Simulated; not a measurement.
# Mo6Sn2, a composed functional +U: a self-consistent calculation at fixed positions

Program: an electronic-structure code (development build), plane waves with its own PAW datasets. The cell matches entry 1521796 of the Crystallography Open Database, at 1.043 times its volume per atom.

## Input

Lengths are in Å, energies in eV and positions fractional. Keys for the starting density, mixing and convergence are left out.

```yaml
crystal:
  lattice:
    - [5.166065, 0.0, 0.0]
    - [0.0, 5.166065, 0.0]
    - [0.0, 0.0, 5.166065]
  atoms:
    - { symbol: Mo, position: [0.25, 0.0, 0.5] }
    - { symbol: Mo, position: [0.5, 0.75, 0.0] }
    - { symbol: Mo, position: [0.75, 0.0, 0.5] }
    - { symbol: Mo, position: [0.5, 0.25, 0.0] }
    - { symbol: Mo, position: [0.0, 0.5, 0.75] }
    - { symbol: Mo, position: [0.0, 0.5, 0.25] }
    - { symbol: Sn, position: [0.0, 0.0, 0.0] }
    - { symbol: Sn, position: [0.5, 0.5, 0.5] }
kpoints:
  mp_grid: { grid: [4, 4, 4], shift: [0.5, 0.5, 0.5] }
magnetization:
  spin_polarized: false
scf:
  occupations: { method: fermi_dirac }
  lower_state_search: "off"
hamiltonian:
  pseudopotentials: { kind: paw }
  xc: { exchange: b88, correlation: pbe }
  hubbard:
    projectors: all-electron-ortho-atomic
    sites: [{ species: Mo, l: d, u_eff: 1.91 }]
basis:
  ecutwfc: 420
```

## Result

- Free energy: -41902.2302 eV per cell, -5237.7788 eV per atom (its zero depends on the PAW datasets)
- Energy extrapolated to zero smearing: -41902.1639 eV per cell
- Valence electrons: 112
- k-points at the start of the run: 4
- Spin: not polarised

Electrons near each atom are the smooth valence density's integral over a sphere (radii in Å: Mo 1.40, Sn 1.40). The spheres may overlap, only waves up to 11 Å⁻¹ are summed, and the values aren't ionic charges.

| Atom | Electrons |
|---|---|
| Mo 1 | 12.70 |
| Mo 2 | 12.70 |
| Mo 3 | 12.70 |
| Mo 4 | 12.70 |
| Mo 5 | 12.70 |
| Mo 6 | 12.70 |
| Sn 7 | 12.62 |
| Sn 8 | 12.62 |

Eigenvalues of the Hubbard occupation matrices (for one spin):

- Mo 1 4d: 0.49 0.49 0.55 0.58 0.59
- Mo 2 4d: 0.49 0.49 0.55 0.58 0.59
- Mo 3 4d: 0.49 0.49 0.55 0.58 0.59
- Mo 4 4d: 0.49 0.49 0.55 0.58 0.59
- Mo 5 4d: 0.49 0.49 0.55 0.58 0.59
- Mo 6 4d: 0.49 0.49 0.55 0.58 0.59

Long-wave Fourier components of the smooth valence density, as its integral over the cell times exp(-iG·r), in electrons:

| h k l | d, Å | Re | Im |
|---|---|---|---|
| 0 1 1 | 3.653 | 0.49 | 0.00 |
| 0 1 -1 | 3.653 | 0.49 | 0.00 |
| 1 0 1 | 3.653 | 0.49 | 0.00 |
| 1 0 -1 | 3.653 | 0.49 | 0.00 |
| 1 1 0 | 3.653 | 0.49 | 0.00 |
| 1 -1 0 | 3.653 | 0.49 | 0.00 |
| 0 0 2 | 2.583 | 27.1 | 0.00 |
| 0 2 0 | 2.583 | 27.1 | 0.00 |
| 2 0 0 | 2.583 | 27.1 | 0.00 |
| 0 1 2 | 2.310 | 22.0 | 0.00 |
| 0 1 -2 | 2.310 | 22.0 | 0.00 |
| 0 2 1 | 2.310 | -22.0 | 0.00 |
| 0 2 -1 | 2.310 | -22.0 | 0.00 |
| 1 0 2 | 2.310 | -22.0 | 0.00 |

This state isn't known to be the ground state.
